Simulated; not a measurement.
# Ni6Bi2, a composed functional: a self-consistent calculation at fixed positions

Program: an electronic-structure code (development build), plane waves with its own PAW datasets. The cell is a known structure type with other elements put in, at an estimated volume. It was generated, and needn't be a real material.

## Input

Lengths are in Å, energies in eV and positions fractional. Keys for the starting density, mixing and convergence are left out.

```yaml
crystal:
  lattice:
    - [5.433482, 0.0, 0.0]
    - [-2.716741, 4.705541, 0.0]
    - [-2.716741, 1.568514, 5.139515]
  atoms:
    - { symbol: Ni, position: [0.5833, 0.75, 0.75] }
    - { symbol: Ni, position: [0.25, 0.0833, 0.75] }
    - { symbol: Ni, position: [0.9167, 0.4167, 0.75] }
    - { symbol: Ni, position: [0.4167, 0.25, 0.25] }
    - { symbol: Ni, position: [0.75, 0.9167, 0.25] }
    - { symbol: Ni, position: [0.0833, 0.5833, 0.25] }
    - { symbol: Bi, position: [0.0, 0.0, 0.0] }
    - { symbol: Bi, position: [0.5, 0.5, 0.5] }
kpoints:
  mp_grid: { grid: [3, 3, 2], shift: [0, 0, 0] }
magnetization:
  spin_polarized: false
scf:
  occupations: { method: fermi_dirac }
hamiltonian:
  pseudopotentials: { kind: paw }
  xc: { preset: r2scan0, exx: 0.158 }
basis:
  ecutwfc: 500
```

## Result

The hybrid ran on the mesh above. Its free energy and density were then corrected to a 4×4×4 mesh, by adding the change that an r2SCAN run showed between the two meshes.

- Free energy: -59866.1096 eV per cell, -7483.2637 eV per atom (its zero depends on the PAW datasets)
- Valence electrons: 138
- k-points at the start of the run: 8
- Spin: not polarised

Electrons near each atom are the smooth valence density's integral over a sphere (radii in Å: Ni 1.38, Bi 1.40). The spheres may overlap, only waves up to 11 Å⁻¹ are summed, and the values aren't ionic charges.

| Atom | Electrons |
|---|---|
| Ni 1 | 18.02 |
| Ni 2 | 18.02 |
| Ni 3 | 18.02 |
| Ni 4 | 18.02 |
| Ni 5 | 18.02 |
| Ni 6 | 18.02 |
| Bi 7 | 13.89 |
| Bi 8 | 13.89 |

Long-wave Fourier components of the smooth valence density, as its integral over the cell times exp(-iG·r), in electrons:

| h k l | d, Å | Re | Im |
|---|---|---|---|
| 0 1 1 | 4.016 | 20.4 | 0.00 |
| 1 0 -1 | 4.016 | 20.4 | 0.00 |
| 1 -1 0 | 4.016 | 20.4 | 0.00 |
| 0 1 -1 | 2.982 | 15.4 | 0.00 |
| 1 0 1 | 2.982 | 15.4 | 0.00 |
| 1 -1 -2 | 2.982 | 15.4 | 0.00 |
| 1 1 0 | 2.717 | -25.0 | 0.00 |
| 1 -2 -1 | 2.717 | -25.0 | 0.00 |
| 2 -1 -1 | 2.717 | -25.0 | 0.00 |
| 0 0 2 | 2.570 | -62.6 | 0.00 |
| 1 -2 0 | 2.402 | 62.9 | 0.00 |
| 1 -2 -2 | 2.402 | -62.9 | 0.00 |
| 1 1 1 | 2.402 | 62.9 | 0.00 |
| 1 1 -1 | 2.402 | -62.9 | 0.00 |

This state isn't known to be the ground state.
